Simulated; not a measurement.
# Si2Au2Pb2Se6, PBE +U: a self-consistent calculation at fixed positions

Program: an electronic-structure code (development build), plane waves with its own PAW datasets. The cell is a known structure type with other elements put in, at an estimated volume. It was generated, and needn't be a real material.

## Input

Lengths are in Å, energies in eV and positions fractional. Keys for the starting density, mixing and convergence are left out.

```yaml
crystal:
  lattice:
    - [6.025274, 3.528282, 0.0]
    - [6.025274, -3.528282, 0.0]
    - [-1.906669, -3.528282, -7.082728]
  atoms:
    - { symbol: Si, position: [0.0527, 0.28499, 0.76771] }
    - { symbol: Si, position: [0.9473, 0.71501, 0.23229] }
    - { symbol: Au, position: [0.2386, 0.7614, 0.0] }
    - { symbol: Au, position: [0.7614, 0.2386, 0.0] }
    - { symbol: Pb, position: [0.3787, 0.0303, 0.3484] }
    - { symbol: Pb, position: [0.6213, 0.9697, 0.6516] }
    - { symbol: Se, position: [0.42261, 0.2355, 0.18711] }
    - { symbol: Se, position: [0.57739, 0.7645, 0.81289] }
    - { symbol: Se, position: [0.99352, 0.80697, 0.67271] }
    - { symbol: Se, position: [0.52032, 0.67919, 0.32729] }
    - { symbol: Se, position: [0.00648, 0.19303, 0.32729] }
    - { symbol: Se, position: [0.47968, 0.32081, 0.67271] }
kpoints:
  mp_grid: { grid: [4, 3, 3], shift: [0.5, 0.5, 0.5] }
magnetization:
  spin_polarized: false
scf:
  occupations: { method: fermi_dirac }
  lower_state_search: "off"
hamiltonian:
  pseudopotentials: { kind: paw }
  xc: pbe
  hubbard:
    projectors: all-electron-ortho-atomic
    sites: [{ species: Au, l: d, u_eff: 1.45 }]
basis:
  ecutwfc: 420
```

## Result

- Free energy: -84176.9131 eV per cell, -7014.7428 eV per atom (its zero depends on the PAW datasets)
- Energy extrapolated to zero smearing: -84176.8586 eV per cell
- Valence electrons: 170
- k-points at the start of the run: 18
- Spin: not polarised

Electrons near each atom are the smooth valence density's integral over a sphere (radii in Å: Si 1.40, Au 1.40, Pb 1.40, Se 1.40). The spheres may overlap, only waves up to 11 Å⁻¹ are summed, and the values aren't ionic charges.

| Atom | Electrons |
|---|---|
| Si 1 | 2.41 |
| Si 2 | 2.41 |
| Au 3 | 17.93 |
| Au 4 | 17.93 |
| Pb 5 | 13.46 |
| Pb 6 | 13.46 |
| Se 7 | 15.33 |
| Se 8 | 15.33 |
| Se 9 | 15.43 |
| Se 10 | 15.43 |
| Se 11 | 15.43 |
| Se 12 | 15.43 |

Eigenvalues of the Hubbard occupation matrices (for one spin):

- Au 3 5d: 0.90 0.98 0.99 0.99 0.99
- Au 4 5d: 0.90 0.98 0.99 0.99 0.99

Long-wave Fourier components of the smooth valence density, as its integral over the cell times exp(-iG·r), in electrons:

| h k l | d, Å | Re | Im |
|---|---|---|---|
| 0 0 1 | 7.083 | 4.92 | 0.00 |
| 0 1 0 | 5.842 | 24.0 | 0.00 |
| 1 0 -1 | 5.842 | 24.0 | 0.00 |
| 1 1 0 | 5.818 | 13.2 | 0.00 |
| 0 1 1 | 5.300 | -33.5 | 0.00 |
| 1 0 0 | 5.300 | -33.5 | 0.00 |
| 1 1 -1 | 5.209 | 59.1 | 0.00 |
| 1 1 1 | 4.013 | -3.61 | 0.00 |
| 0 1 -1 | 3.989 | 16.7 | 0.00 |
| 1 0 -2 | 3.989 | 16.7 | 0.00 |
| 0 0 2 | 3.541 | -25.5 | 0.00 |
| 1 -1 -1 | 3.528 | -30.1 | 0.00 |
| 0 1 2 | 3.497 | -16.0 | 0.00 |
| 1 0 1 | 3.497 | -16.0 | 0.00 |

This state isn't known to be the ground state.
